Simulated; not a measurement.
# Er2Os4, r2SCAN: a self-consistent calculation at fixed positions

Program: an electronic-structure code (development build), plane waves with its own PAW datasets. The cell is a known structure type with other elements put in, at an estimated volume. It was generated, and needn't be a real material.

## Input

Lengths are in Å, energies in eV and positions fractional. Keys for the starting density, mixing and convergence are left out.

```yaml
crystal:
  lattice:
    - [0.0, 3.726093, 3.726093]
    - [3.726093, 0.0, 3.726093]
    - [3.726093, 3.726093, 0.0]
  atoms:
    - { symbol: Er, position: [0.0, 0.0, 0.0] }
    - { symbol: Er, position: [0.25, 0.25, 0.25] }
    - { symbol: Os, position: [0.625, 0.625, 0.625] }
    - { symbol: Os, position: [0.125, 0.625, 0.625] }
    - { symbol: Os, position: [0.625, 0.625, 0.125] }
    - { symbol: Os, position: [0.625, 0.125, 0.625] }
kpoints:
  mp_grid: { grid: [4, 4, 4], shift: [0.0, 0.0, 0.0] }
magnetization:
  spin_polarized: false
scf:
  occupations: { method: gaussian, width: 0.025 }
  lower_state_search: standard
hamiltonian:
  pseudopotentials: { kind: paw }
  xc: r2scan
basis:
  ecutwfc: 500
```

## Result

- Free energy: -69784.6896 eV per cell, -11630.7816 eV per atom (its zero depends on the PAW datasets)
- Energy extrapolated to zero smearing: -69784.6846 eV per cell
- Valence electrons: 108
- k-points at the start of the run: 36 (the crystal's symmetry wasn't imposed)
- Spin: not polarised

Electrons near each atom are the smooth valence density's integral over a sphere (radii in Å: Er 1.40, Os 1.40). The spheres may overlap, only waves up to 11 Å⁻¹ are summed, and the values aren't ionic charges.

| Atom | Electrons |
|---|---|
| Er 1 | 20.16 |
| Er 2 | 20.16 |
| Os 3 | 15.11 |
| Os 4 | 15.11 |
| Os 5 | 15.11 |
| Os 6 | 15.11 |

Long-wave Fourier components of the smooth valence density, as the integral over the cell of the density times exp(-iG·r), in electrons:

| h k l | d, Å | Re | Im |
|---|---|---|---|
| 0 1 0 | 4.303 | 0.58 | -0.58 |
| 1 0 0 | 4.303 | 0.58 | -0.58 |
| 0 0 1 | 4.303 | 0.58 | -0.58 |
| 1 1 1 | 4.303 | 0.58 | 0.58 |
| 0 1 -1 | 2.635 | 26.3 | 0.00 |
| 1 0 -1 | 2.635 | 26.3 | 0.00 |
| 1 -1 0 | 2.635 | 26.3 | 0.00 |
| 1 2 1 | 2.635 | 26.3 | 0.00 |
| 2 1 1 | 2.635 | 26.3 | 0.00 |
| 1 1 2 | 2.635 | 26.3 | 0.00 |
| 0 1 2 | 2.247 | 20.4 | 20.4 |
| 0 2 1 | 2.247 | 20.4 | 20.4 |
| 1 0 2 | 2.247 | 20.4 | 20.4 |
| 1 1 -1 | 2.247 | 20.4 | -20.4 |

This state isn't known to be the ground state. Spin polarisation was switched off, and a magnetic state may lie much lower.
